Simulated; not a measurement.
# Zn5La, a composed functional: a self-consistent calculation at fixed positions

Program: an electronic-structure code (development build), plane waves with its own PAW datasets. The cell matches entry 1522616 of the Crystallography Open Database, at 1.048 times its volume per atom.

## Input

Lengths are in Å, energies in eV and positions fractional. Keys for the starting density, mixing and convergence are left out.

```yaml
crystal:
  lattice:
    - [2.75023, 4.763535, 0.0]
    - [-2.75023, 4.763535, 0.0]
    - [0.0, 0.0, 4.282763]
  atoms:
    - { symbol: Zn, position: [0.3333, 0.3334, 0.0] }
    - { symbol: Zn, position: [0.6666, 0.6667, 0.0] }
    - { symbol: La, position: [0.0, 0.0, 0.0] }
    - { symbol: Zn, position: [0.5, 0.5, 0.5] }
    - { symbol: Zn, position: [0.5, 0.0, 0.5] }
    - { symbol: Zn, position: [0.0, 0.5, 0.5] }
kpoints:
  mp_grid: { grid: [4, 4, 4], shift: [0.0, 0.0, 0.0] }
magnetization:
  spin_polarized: false
scf:
  occupations: { method: fermi_dirac }
  lower_state_search: "off"
hamiltonian:
  pseudopotentials: { kind: paw }
  xc: { exchange: r2scan, correlation: pbesol }
basis:
  ecutwfc: 500
```

## Result

- Free energy: -22929.6267 eV per cell, -3821.6045 eV per atom (its zero depends on the PAW datasets)
- Energy extrapolated to zero smearing: -22929.5912 eV per cell
- Valence electrons: 71
- k-points at the start of the run: 21
- Spin: not polarised

Electrons near each atom are the smooth valence density's integral over a sphere (radii in Å: Zn 1.40, La 1.40). The spheres may overlap, only waves up to 11 Å⁻¹ are summed, and the values aren't ionic charges.

| Atom | Electrons |
|---|---|
| Zn 1 | 11.39 |
| Zn 2 | 11.39 |
| La 3 | 8.13 |
| Zn 4 | 11.33 |
| Zn 5 | 11.34 |
| Zn 6 | 11.34 |

Long-wave Fourier components of the smooth valence density, as its integral over the cell times exp(-iG·r), in electrons:

| h k l | d, Å | Re | Im |
|---|---|---|---|
| 0 1 0 | 4.763 | -13.5 | 0.00 |
| 1 0 0 | 4.763 | -13.5 | 0.00 |
| 1 1 0 | 4.763 | -13.5 | 0.00 |
| 0 0 1 | 4.283 | -3.66 | 0.00 |
| 0 1 1 | 3.185 | 4.30 | 0.00 |
| 0 1 -1 | 3.185 | 4.30 | 0.00 |
| 1 0 1 | 3.185 | 4.30 | 0.00 |
| 1 0 -1 | 3.185 | 4.30 | 0.00 |
| 1 1 1 | 3.185 | 4.31 | 0.00 |
| 1 1 -1 | 3.185 | 4.31 | 0.00 |
| 1 -1 0 | 2.750 | 11.3 | 0.01 |
| 1 2 0 | 2.750 | 11.3 | -0.01 |
| 2 1 0 | 2.750 | 11.3 | 0.01 |
| 0 2 0 | 2.382 | 17.0 | 0.00 |

This state isn't known to be the ground state.
